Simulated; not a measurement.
# Hf2SN2, r2SCAN: a self-consistent calculation at fixed positions

Program: an electronic-structure code (development build), plane waves with its own PAW datasets. The cell is a known structure type with other elements put in, then strained and with its atoms displaced. It was generated, and needn't be a real material.

## Input

Lengths are in Å, energies in eV and positions fractional. Keys for the starting density, mixing and convergence are left out.

```yaml
crystal:
  lattice:
    - [1.821013, 3.107085, -0.001093]
    - [-1.807557, 3.099315, 0.055596]
    - [-0.10083, 0.055969, 6.785896]
  atoms:
    - { symbol: Hf, position: [0.677923, 0.654324, 0.270077] }
    - { symbol: Hf, position: [0.35405, 0.319355, 0.741994] }
    - { symbol: S, position: [0.009784, 0.973412, 0.010469] }
    - { symbol: "N", position: [0.644055, 0.682625, 0.623298] }
    - { symbol: "N", position: [0.303393, 0.330711, 0.368981] }
kpoints:
  mp_grid: { grid: [6, 6, 3], shift: [0.0, 0.0, 0.0] }
magnetization:
  spin_polarized: false
scf:
  occupations: { method: fermi_dirac, width: 0.0853 }
  lower_state_search: "off"
hamiltonian:
  pseudopotentials: { kind: paw }
  xc: r2scan
basis:
  ecutwfc: 500
```

## Result

- Free energy: -33149.7042 eV per cell, -6629.9408 eV per atom (its zero depends on the PAW datasets)
- Energy extrapolated to zero smearing: -33149.7042 eV per cell
- Valence electrons: 68
- k-points at the start of the run: 56
- Spin: not polarised

Electrons near each atom are the smooth valence density's integral over a sphere (radii in Å: Hf 1.40, S 1.32, N 1.02). The spheres may overlap, only waves up to 11 Å⁻¹ are summed, and the values aren't ionic charges.

| Atom | Electrons |
|---|---|
| Hf 1 | 24.02 |
| Hf 2 | 23.88 |
| S 3 | 5.56 |
| N 4 | 4.90 |
| N 5 | 4.94 |

Long-wave Fourier components of the smooth valence density, as the integral over the cell of the density times exp(-iG·r), in electrons:

| h k l | d, Å | Re | Im |
|---|---|---|---|
| 0 0 1 | 6.783 | -5.71 | -0.36 |
| 0 0 2 | 3.391 | -33.7 | 2.36 |
| 1 0 0 | 3.138 | -19.2 | 1.10 |
| 0 1 0 | 3.125 | -18.0 | -0.81 |
| 1 1 0 | 3.103 | -18.2 | 0.08 |
| 0 1 1 | 2.877 | 30.8 | 1.70 |
| 1 0 -1 | 2.867 | -17.9 | 2.64 |
| 1 1 1 | 2.840 | -18.7 | 2.67 |
| 1 0 1 | 2.829 | 29.9 | -4.78 |
| 1 1 -1 | 2.804 | 31.3 | 0.85 |
| 0 1 -1 | 2.801 | -18.3 | -3.16 |
| 0 1 2 | 2.339 | 16.1 | 0.10 |
| 1 0 -2 | 2.324 | 16.0 | -0.90 |
| 1 1 2 | 2.309 | 15.0 | -2.40 |

This state isn't known to be the ground state.
